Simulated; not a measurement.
# Cu4O6Ag4, a composed functional: a self-consistent calculation at fixed positions

Program: an electronic-structure code (development build), plane waves with its own PAW datasets. The cell is a slab in vacuum. It was generated, and needn't be a real material.

## Input

Lengths are in Å, energies in eV and positions fractional. Keys for the starting density, mixing and convergence are left out.

```yaml
crystal:
  lattice:
    - [6.81647, 0.0, 0.0]
    - [2.595287, 5.307249, 0.0]
    - [0.0, 0.0, 21.19860954]
  atoms:
    - { symbol: Cu, position: [0.113627, 0.442393, 0.42940294] }
    - { symbol: Cu, position: [0.844224, 0.308687, 0.54933987] }
    - { symbol: Cu, position: [0.104443, 0.968176, 0.43087147] }
    - { symbol: Cu, position: [0.615922, 0.399854, 0.41812545] }
    - { symbol: O, position: [0.15226, 0.208531, 0.59903031] }
    - { symbol: O, position: [0.271873, 0.111756, 0.40725818] }
    - { symbol: O, position: [0.539515, 0.517077, 0.52296025] }
    - { symbol: O, position: [0.969123, 0.749736, 0.46695813] }
    - { symbol: Ag, position: [0.378756, 0.818795, 0.55085896] }
    - { symbol: Ag, position: [0.627336, 0.959099, 0.42773137] }
    - { symbol: Ag, position: [0.365654, 0.311562, 0.5507479] }
    - { symbol: Ag, position: [0.863754, 0.850861, 0.55522144] }
    - { symbol: O, position: [0.261826, 0.573846, 0.4009697] }
    - { symbol: O, position: [0.960193, 0.300816, 0.47156261] }
kpoints:
  mp_grid: { grid: [3, 4, 1], shift: [0.5, 0.5, 0.0] }
magnetization:
  spin_polarized: false
scf:
  occupations: { method: fermi_dirac }
  lower_state_search: "off"
hamiltonian:
  pseudopotentials: { kind: paw }
  xc: { exchange: pbe, correlation: pbe }
efield:
  axis: 3
  dipole_correction: true
  amplitude: -0.041
basis:
  ecutwfc: 420
```

## Result

- Free energy: -60250.7413 eV per cell, -4303.6244 eV per atom (its zero depends on the PAW datasets)
- Energy extrapolated to zero smearing: -60250.6418 eV per cell
- Valence electrons: 188
- k-points at the start of the run: 6
- Spin: not polarised

Electrons near each atom are the smooth valence density's integral over a sphere (radii in Å: Cu 1.40, O 0.95, Ag 1.40). The spheres may overlap, only waves up to 11 Å⁻¹ are summed, and the values aren't ionic charges.

| Atom | Electrons |
|---|---|
| Cu 1 | 20.42 |
| Cu 2 | 18.78 |
| Cu 3 | 19.05 |
| Cu 4 | 18.07 |
| O 5 | 5.44 |
| O 6 | 5.64 |
| O 7 | 5.76 |
| O 8 | 5.65 |
| Ag 9 | 18.53 |
| Ag 10 | 17.92 |
| Ag 11 | 18.07 |
| Ag 12 | 18.01 |
| O 13 | 5.65 |
| O 14 | 5.64 |

Long-wave Fourier components of the smooth valence density, as its integral over the cell times exp(-iG·r), in electrons:

| h k l | d, Å | Re | Im |
|---|---|---|---|
| 0 0 1 | 21.199 | -171 | -14.3 |
| 0 0 2 | 10.599 | 125 | 22.6 |
| 0 0 3 | 7.066 | -63.0 | -21.1 |
| 1 0 0 | 6.123 | 7.10 | -7.58 |
| 1 0 1 | 5.883 | -9.84 | 4.72 |
| 1 0 -1 | 5.883 | -4.03 | 6.27 |
| 1 1 0 | 5.335 | 5.49 | 1.07 |
| 0 1 0 | 5.307 | 0.56 | -17.4 |
| 1 0 2 | 5.302 | 11.6 | 2.69 |
| 1 0 -2 | 5.302 | 1.22 | -3.12 |
| 0 0 4 | 5.300 | -0.22 | 9.64 |
| 1 1 1 | 5.173 | -0.44 | -1.93 |
| 1 1 -1 | 5.173 | -10.6 | 0.36 |
| 0 1 1 | 5.148 | -1.44 | 17.3 |

This state isn't known to be the ground state.
